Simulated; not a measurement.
# O, PBE: a self-consistent calculation at fixed positions

Program: an electronic-structure code (development build), plane waves with its own PAW datasets. The system is an isolated atom, molecule or cluster in a periodic box.

## Input

Lengths are in Å, energies in eV and positions fractional. Keys for the starting density, mixing and convergence are left out.

```yaml
crystal:
  lattice:
    - [10.68451, 0.0, 0.0]
    - [0.0, 10.654139, 0.0]
    - [0.0, 0.0, 10.312502]
  atoms:
    - { symbol: O, position: [0.5, 0.5, 0.5], spin: 2.0 }
kpoints:
  mp_grid: { grid: [1, 1, 1], shift: [0.0, 0.0, 0.0] }
magnetization:
  spin_polarized: true
scf:
  occupations: { method: gaussian, width: 0.0107 }
hamiltonian:
  pseudopotentials: { kind: paw }
  xc: pbe
basis:
  ecutwfc: 420
```

## Result

- Free energy: -561.8433 eV per cell, -561.8433 eV per atom (its zero depends on the PAW datasets)
- Energy extrapolated to zero smearing: -561.8433 eV per cell
- Valence electrons: 6
- k-points at the start of the run: 1
- Spin: collinear
- Total spin moment of the cell: about 2.0 μB

Electrons near each atom are the smooth valence density's integral over a sphere (radii in Å: O 0.95). The spheres may overlap, only waves up to 11 Å⁻¹ are summed, and the values aren't ionic charges. The spin moments are the program's own, from other spheres that don't overlap.

| Atom | Electrons | Spin moment, μB |
|---|---|---|
| O 1 | 5.02 | 2.00 |

Long-wave Fourier components of the smooth valence density, as its integral over the cell times exp(-iG·r), in electrons:

| h k l | d, Å | Re | Im |
|---|---|---|---|
| 1 0 0 | 10.684 | -5.83 | 0.00 |
| 0 1 0 | 10.654 | -5.79 | 0.00 |
| 0 0 1 | 10.312 | -5.82 | 0.00 |
| 1 1 0 | 7.544 | 5.63 | 0.00 |
| 1 -1 0 | 7.544 | 5.63 | 0.00 |
| 1 0 1 | 7.420 | 5.66 | 0.00 |
| 1 0 -1 | 7.420 | 5.66 | 0.00 |
| 0 1 1 | 7.410 | 5.62 | 0.00 |
| 0 1 -1 | 7.410 | 5.62 | 0.00 |
| 1 1 1 | 6.089 | -5.46 | 0.00 |
| 1 1 -1 | 6.089 | -5.46 | 0.00 |
| 1 -1 1 | 6.089 | -5.46 | 0.00 |
| 1 -1 -1 | 6.089 | -5.46 | 0.00 |
| 2 0 0 | 5.342 | 5.37 | 0.00 |

This state isn't known to be the ground state.
